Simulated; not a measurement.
# Au, r2SCAN: a self-consistent calculation at fixed positions

Program: an electronic-structure code (development build), plane waves with its own PAW datasets. The system is an isolated atom, molecule or cluster in a periodic box.

## Input

Lengths are in Å, energies in eV and positions fractional. Keys for the starting density, mixing and convergence are left out.

```yaml
crystal:
  lattice:
    - [11.93524, 0.0, 0.0]
    - [0.0, 9.756581, 0.0]
    - [0.0, 0.0, 9.308034]
  atoms:
    - { symbol: Au, position: [0.986064, 0.469371, 0.995351] }
kpoints:
  mp_grid: { grid: [1, 1, 1], shift: [0.0, 0.0, 0.0] }
magnetization:
  spin_polarized: false
scf:
  occupations: { method: fermi_dirac, width: 0.1108 }
  lower_state_search: "off"
hamiltonian:
  pseudopotentials: { kind: paw }
  xc: r2scan
basis:
  ecutwfc: 500
```

## Result

- Free energy: -13159.8955 eV per cell, -13159.8955 eV per atom (its zero depends on the PAW datasets)
- Energy extrapolated to zero smearing: -13159.8187 eV per cell
- Valence electrons: 19
- k-points at the start of the run: 1
- Spin: not polarised

Electrons near each atom are the smooth valence density's integral over a sphere (radii in Å: Au 1.40). The spheres may overlap, only waves up to 11 Å⁻¹ are summed, and the values aren't ionic charges.

| Atom | Electrons |
|---|---|
| Au 1 | 17.58 |

Long-wave Fourier components of the smooth valence density, as its integral over the cell times exp(-iG·r), in electrons:

| h k l | d, Å | Re | Im |
|---|---|---|---|
| 1 0 0 | 11.935 | 18.3 | 1.61 |
| 0 1 0 | 9.757 | -17.7 | -3.46 |
| 0 0 1 | 9.308 | 18.0 | 0.53 |
| 1 1 0 | 7.554 | -16.8 | -4.83 |
| 1 -1 0 | 7.554 | -17.4 | 1.83 |
| 1 0 1 | 7.340 | 17.3 | 2.03 |
| 1 0 -1 | 7.340 | 17.4 | 1.01 |
| 0 1 1 | 6.735 | -16.7 | -3.77 |
| 0 1 -1 | 6.735 | -16.9 | -2.78 |
| 2 0 0 | 5.968 | 16.4 | 2.90 |
| 1 1 1 | 5.865 | -15.8 | -5.05 |
| 1 1 -1 | 5.865 | -16.1 | -4.12 |
| 1 -1 1 | 5.865 | -16.5 | 1.25 |
| 1 -1 -1 | 5.865 | -16.4 | 2.22 |

This state isn't known to be the ground state.
